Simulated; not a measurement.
# HgGeCu2S4, PBE: a self-consistent calculation at fixed positions

Program: an electronic-structure code (development build), plane waves with its own PAW datasets. The cell is a known structure type with other elements put in, then strained and with its atoms displaced. It was generated, and needn't be a real material.

## Input

Lengths are in Å, energies in eV and positions fractional. Keys for the starting density, mixing and convergence are left out.

```yaml
crystal:
  lattice:
    - [0.000339, 5.621529, -0.004944]
    - [5.624028, 0.000339, -0.001329]
    - [2.813478, 2.815745, -5.483081]
  atoms:
    - { symbol: Hg, position: [0.037071, 0.951292, 0.05439] }
    - { symbol: Ge, position: [0.456931, 0.491502, 0.028362] }
    - { symbol: Cu, position: [0.246131, 0.738068, 0.501101] }
    - { symbol: Cu, position: [0.772602, 0.238313, 0.507129] }
    - { symbol: S, position: [0.520429, 0.577823, 0.259863] }
    - { symbol: S, position: [0.426924, 0.904828, 0.728954] }
    - { symbol: S, position: [0.09784, 0.096983, 0.298533] }
    - { symbol: S, position: [0.812021, 0.4521, 0.713662] }
kpoints:
  mp_grid: { grid: [4, 4, 4], shift: [0.0, 0.0, 0.0] }
magnetization:
  spin_polarized: false
scf:
  occupations: { method: fermi_dirac }
  lower_state_search: "off"
hamiltonian:
  pseudopotentials: { kind: paw }
  xc: pbe
basis:
  ecutwfc: 420
```

## Result

- Free energy: -34967.2896 eV per cell, -4370.9112 eV per atom (its zero depends on the PAW datasets)
- Energy extrapolated to zero smearing: -34967.2852 eV per cell
- Valence electrons: 96
- k-points at the start of the run: 36
- Spin: not polarised

Electrons near each atom are the smooth valence density's integral over a sphere (radii in Å: Hg 1.40, Ge 1.40, Cu 1.40, S 1.32). The spheres may overlap, only waves up to 11 Å⁻¹ are summed, and the values aren't ionic charges.

| Atom | Electrons |
|---|---|
| Hg 1 | 18.63 |
| Ge 2 | 13.31 |
| Cu 3 | 18.54 |
| Cu 4 | 18.78 |
| S 5 | 5.61 |
| S 6 | 5.37 |
| S 7 | 5.56 |
| S 8 | 5.34 |

Long-wave Fourier components of the smooth valence density, as its integral over the cell times exp(-iG·r), in electrons:

| h k l | d, Å | Re | Im |
|---|---|---|---|
| 0 0 1 | 5.480 | -10.0 | -6.80 |
| 1 0 1 | 5.005 | -6.01 | -11.0 |
| 0 1 1 | 5.005 | 3.61 | 1.47 |
| 0 1 0 | 5.003 | 3.06 | 5.09 |
| 1 0 0 | 4.998 | 4.42 | -6.93 |
| 1 1 1 | 3.976 | -5.68 | -6.05 |
| 1 -1 0 | 3.976 | -7.19 | -2.14 |
| 1 1 2 | 3.221 | 48.6 | 1.41 |
| 1 -1 1 | 3.219 | 50.3 | -24.3 |
| 1 -1 -1 | 3.217 | 48.7 | 8.68 |
| 1 1 0 | 3.216 | 54.1 | -5.37 |
| 1 0 2 | 3.066 | 5.56 | -8.69 |
| 0 1 2 | 3.064 | 3.01 | -0.98 |
| 0 1 -1 | 3.063 | 0.88 | 5.75 |

This state isn't known to be the ground state.
